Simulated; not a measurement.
# Mg6Pd2, PBE: a self-consistent calculation at fixed positions

Program: an electronic-structure code (development build), plane waves with its own PAW datasets. The cell is a known structure type with other elements put in, at an estimated volume. It was generated, and needn't be a real material.

## Input

Lengths are in Å, energies in eV and positions fractional. Keys for the starting density, mixing and convergence are left out.

```yaml
crystal:
  lattice:
    - [4.548361, 0.0, 0.0]
    - [-2.274181, 3.938998, 0.0]
    - [0.0, 0.0, 8.269929]
  atoms:
    - { symbol: Mg, position: [0.0, 0.0, 0.25] }
    - { symbol: Mg, position: [0.0, 0.0, 0.75] }
    - { symbol: Pd, position: [0.3333, 0.6667, 0.25] }
    - { symbol: Pd, position: [0.6666, 0.3333, 0.75] }
    - { symbol: Mg, position: [0.3333, 0.6667, 0.583] }
    - { symbol: Mg, position: [0.6666, 0.3333, 0.083] }
    - { symbol: Mg, position: [0.3333, 0.6667, 0.917] }
    - { symbol: Mg, position: [0.6667, 0.3334, 0.417] }
kpoints:
  mp_grid: { grid: [5, 5, 2], shift: [0.0, 0.0, 0.0] }
magnetization:
  spin_polarized: false
scf:
  occupations: { method: gaussian, width: 0.0488 }
  lower_state_search: "off"
hamiltonian:
  pseudopotentials: { kind: paw }
  xc: pbe
basis:
  ecutwfc: 420
```

## Result

- Free energy: -25491.6101 eV per cell, -3186.4513 eV per atom (its zero depends on the PAW datasets)
- Energy extrapolated to zero smearing: -25491.6090 eV per cell
- Valence electrons: 96
- k-points at the start of the run: 26
- Spin: not polarised

Electrons near each atom are the smooth valence density's integral over a sphere (radii in Å: Mg 1.40, Pd 1.40). The spheres may overlap, only waves up to 11 Å⁻¹ are summed, and the values aren't ionic charges.

| Atom | Electrons |
|---|---|
| Mg 1 | 9.14 |
| Mg 2 | 9.14 |
| Pd 3 | 17.40 |
| Pd 4 | 17.40 |
| Mg 5 | 9.05 |
| Mg 6 | 9.05 |
| Mg 7 | 9.05 |
| Mg 8 | 9.05 |

Long-wave Fourier components of the smooth valence density, as its integral over the cell times exp(-iG·r), in electrons:

| h k l | d, Å | Re | Im |
|---|---|---|---|
| 0 0 2 | 4.135 | -28.4 | 0.00 |
| 0 1 0 | 3.939 | -13.9 | 0.00 |
| 1 -1 0 | 3.939 | -13.9 | -0.01 |
| 1 0 0 | 3.939 | -13.9 | -0.01 |
| 0 1 1 | 3.556 | 9.61 | 0.00 |
| 0 1 -1 | 3.556 | -9.60 | 0.00 |
| 1 -1 1 | 3.556 | 9.60 | 0.00 |
| 1 -1 -1 | 3.556 | -9.60 | 0.00 |
| 1 0 1 | 3.556 | -9.60 | -0.01 |
| 1 0 -1 | 3.556 | 9.60 | 0.00 |
| 0 1 2 | 2.852 | -9.69 | 0.00 |
| 0 1 -2 | 2.852 | -9.69 | 0.00 |
| 1 -1 2 | 2.852 | -9.68 | 0.00 |
| 1 -1 -2 | 2.852 | -9.68 | 0.00 |

This state isn't known to be the ground state.
